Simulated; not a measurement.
# Ge2ZrNbS2, r2SCAN with spin-orbit coupling: a self-consistent calculation at fixed positions

Program: an electronic-structure code (development build), plane waves with its own PAW datasets. The cell is a crystal's, with a point defect. It was generated, and needn't be a real material.

## Input

Lengths are in Å, energies in eV and positions fractional. Keys for the starting density, mixing and convergence are left out.

```yaml
crystal:
  lattice:
    - [3.645562, 0.015252, 0.012693]
    - [0.015252, 3.699436, 0.003991]
    - [0.028129, 0.008844, 8.024539]
  atoms:
    - { symbol: Ge, position: [0.934246, 0.04925, 0.979804] }
    - { symbol: Ge, position: [0.513289, 0.528099, 0.984711] }
    - { symbol: Zr, position: [0.94243, 0.518328, 0.282825] }
    - { symbol: Nb, position: [0.463028, 0.058911, 0.717441], spin: 1, spin_axis: [0.00351, 0.0011, 0.99999] }
    - { symbol: S, position: [0.075513, 0.527219, 0.614841] }
    - { symbol: S, position: [0.516902, 0.925323, 0.374703] }
kpoints:
  mp_grid: { grid: [5, 5, 3], shift: [0.5, 0.5, 0.0] }
magnetization:
  noncollinear: true
  spin_orbit: true
scf:
  occupations: { method: fermi_dirac, width: 0.1179 }
hamiltonian:
  pseudopotentials: { kind: paw_fr }
  xc: r2scan
basis:
  ecutwfc: 500
```

## Result

- Free energy: -19163.7603 eV per cell, -3193.9600 eV per atom (its zero depends on the PAW datasets)
- Energy extrapolated to zero smearing: -19163.6998 eV per cell
- Valence electrons: 65
- k-points at the start of the run: 75
- Spin: spinor wavefunctions, with every site's spin moment under 0.01 μB

Electrons near each atom are the smooth valence density's integral over a sphere (radii in Å: Ge 1.40, Zr 1.40, Nb 1.40, S 1.32). The spheres may overlap, only waves up to 11 Å⁻¹ are summed, and the values aren't ionic charges.

| Atom | Electrons |
|---|---|
| Ge 1 | 13.24 |
| Ge 2 | 13.23 |
| Zr 3 | 10.09 |
| Nb 4 | 11.24 |
| S 5 | 5.52 |
| S 6 | 5.60 |

Long-wave Fourier components of the smooth valence density, as its integral over the cell times exp(-iG·r), in electrons:

| h k l | d, Å | Re | Im |
|---|---|---|---|
| 0 0 1 | 8.024 | 13.8 | 3.69 |
| 0 0 2 | 4.012 | 7.05 | 4.60 |
| 0 1 0 | 3.699 | -0.23 | -1.31 |
| 1 0 0 | 3.645 | -2.46 | 4.63 |
| 0 1 1 | 3.362 | 4.33 | 7.24 |
| 0 1 -1 | 3.357 | -4.46 | -12.0 |
| 1 0 1 | 3.328 | 4.12 | -3.27 |
| 1 0 -1 | 3.310 | -5.14 | 14.5 |
| 0 1 2 | 2.723 | -2.54 | 0.75 |
| 0 1 -2 | 2.717 | 0.28 | -0.01 |
| 1 0 2 | 2.708 | -3.29 | 4.22 |
| 1 0 -2 | 2.689 | 3.95 | 3.26 |
| 0 0 3 | 2.675 | 25.8 | 5.47 |
| 1 1 0 | 2.607 | 3.57 | -1.31 |

This state isn't known to be the ground state.
